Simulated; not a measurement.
# K4I4, PBE: a self-consistent calculation at fixed positions

Program: an electronic-structure code (development build), plane waves with its own PAW datasets. The cell is strained, with displaced atoms. It was generated, and needn't be a real material.

## Input

Lengths are in Å, energies in eV and positions fractional. Keys for the starting density, mixing and convergence are left out.

```yaml
crystal:
  lattice:
    - [-6.845999, -0.020446, -0.019107]
    - [0.019107, -0.001419, 6.866852]
    - [3.452999, 6.892828, 3.441561]
  atoms:
    - { symbol: K, position: [0.98746, 0.011491, 0.002153] }
    - { symbol: K, position: [0.519421, 0.473172, 0.021926] }
    - { symbol: K, position: [0.744821, 0.752488, 0.490982] }
    - { symbol: K, position: [0.228832, 0.23496, 0.493212] }
    - { symbol: I, position: [0.725737, 0.246801, 0.487014] }
    - { symbol: I, position: [0.236302, 0.7513, 0.503513] }
    - { symbol: I, position: [0.985207, 0.486841, 0.008879] }
    - { symbol: I, position: [0.5055, 0.012523, 0.008777] }
kpoints:
  mp_grid: { grid: [3, 3, 3], shift: [0.5, 0.0, 0.5] }
magnetization:
  spin_polarized: false
scf:
  occupations: { method: fermi_dirac }
  lower_state_search: "off"
hamiltonian:
  pseudopotentials: { kind: paw }
  xc: pbe
basis:
  ecutwfc: 420
```

## Result

- Free energy: -36214.3207 eV per cell, -4526.7901 eV per atom (its zero depends on the PAW datasets)
- Energy extrapolated to zero smearing: -36214.3207 eV per cell
- Valence electrons: 104
- k-points at the start of the run: 14
- Spin: not polarised

Electrons near each atom are the smooth valence density's integral over a sphere (radii in Å: K 1.40, I 1.40). The spheres may overlap, only waves up to 11 Å⁻¹ are summed, and the values aren't ionic charges.

| Atom | Electrons |
|---|---|
| K 1 | 7.84 |
| K 2 | 7.85 |
| K 3 | 7.84 |
| K 4 | 7.84 |
| I 5 | 15.17 |
| I 6 | 15.16 |
| I 7 | 15.17 |
| I 8 | 15.17 |

Long-wave Fourier components of the smooth valence density, as its integral over the cell times exp(-iG·r), in electrons:

| h k l | d, Å | Re | Im |
|---|---|---|---|
| 0 0 1 | 6.883 | -0.04 | -4.56 |
| 0 1 0 | 6.146 | 1.33 | -4.17 |
| 1 0 -1 | 6.144 | -1.61 | 2.42 |
| 0 1 1 | 6.144 | -2.85 | -3.42 |
| 1 0 0 | 6.115 | -0.27 | 3.34 |
| 1 -1 -1 | 4.862 | -0.19 | 0.19 |
| 1 1 0 | 4.835 | 0.23 | 1.29 |
| 1 -1 -2 | 3.978 | -24.9 | -4.47 |
| 1 1 -1 | 3.965 | -24.8 | -2.36 |
| 1 -1 0 | 3.964 | -25.2 | -3.80 |
| 1 1 1 | 3.948 | -24.6 | -1.72 |
| 1 0 -2 | 3.822 | 2.31 | 1.36 |
| 0 1 -1 | 3.816 | 0.54 | -4.17 |
| 0 1 2 | 3.814 | 3.14 | -1.64 |

This state isn't known to be the ground state.
